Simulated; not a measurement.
# Si2Se2Hf2, PBEsol: a self-consistent calculation at fixed positions

Program: an electronic-structure code (development build), plane waves with its own PAW datasets. The cell is a slab in vacuum. It was generated, and needn't be a real material.

## Input

Lengths are in Å, energies in eV and positions fractional. Keys for the starting density, mixing and convergence are left out.

```yaml
crystal:
  lattice:
    - [3.718234, 0.0, 0.0]
    - [0.140536, -3.767538, 0.0]
    - [0.0, 0.0, 23.69423946]
  atoms:
    - { symbol: Si, position: [0.060945, 0.99368, 0.36391397] }
    - { symbol: Si, position: [0.519235, 0.513065, 0.35873698] }
    - { symbol: Se, position: [0.040966, 0.458829, 0.59331222] }
    - { symbol: Se, position: [0.514816, 0.982661, 0.50275209] }
    - { symbol: Hf, position: [0.018695, 0.475183, 0.44930426] }
    - { symbol: Hf, position: [0.567187, 0.923563, 0.64126302] }
kpoints:
  mp_grid: { grid: [5, 5, 1], shift: [0.0, 0.5, 0.0] }
magnetization:
  spin_polarized: false
scf:
  occupations: { method: fermi_dirac, width: 0.1385 }
  lower_state_search: "off"
hamiltonian:
  pseudopotentials: { kind: paw }
  xc: pbesol
efield:
  axis: 3
  dipole_correction: true
basis:
  ecutwfc: 420
```

## Result

- Free energy: -43287.9344 eV per cell, -7214.6557 eV per atom (its zero depends on the PAW datasets)
- Energy extrapolated to zero smearing: -43287.7450 eV per cell
- Valence electrons: 92
- k-points at the start of the run: 13
- Spin: not polarised

Electrons near each atom are the smooth valence density's integral over a sphere (radii in Å: Si 1.40, Se 1.40, Hf 1.40). The spheres may overlap, only waves up to 11 Å⁻¹ are summed, and the values aren't ionic charges.

| Atom | Electrons |
|---|---|
| Si 1 | 3.23 |
| Si 2 | 3.18 |
| Se 3 | 15.00 |
| Se 4 | 14.98 |
| Hf 5 | 23.82 |
| Hf 6 | 23.67 |

Long-wave Fourier components of the smooth valence density, as the integral over the cell of the density times exp(-iG·r), in electrons:

| h k l | d, Å | Re | Im |
|---|---|---|---|
| 0 0 1 | 23.694 | -74.9 | 15.0 |
| 0 0 2 | 11.847 | 35.4 | -17.2 |
| 0 0 3 | 7.898 | 0.99 | 3.55 |
| 0 0 4 | 5.924 | -15.5 | 17.9 |
| 0 0 5 | 4.739 | 7.93 | -33.9 |
| 0 0 6 | 3.949 | 7.23 | 35.5 |
| 0 1 0 | 3.768 | -1.75 | 4.40 |
| 0 1 1 | 3.721 | -0.98 | 11.4 |
| 0 1 -1 | 3.721 | 11.1 | -14.7 |
| 1 0 0 | 3.716 | 1.24 | 3.23 |
| 1 0 1 | 3.671 | -10.3 | -14.3 |
| 1 0 -1 | 3.671 | 0.66 | 12.1 |
| 0 1 2 | 3.590 | -3.56 | -21.6 |
| 0 1 -2 | 3.590 | -18.5 | 13.5 |

This state isn't known to be the ground state.
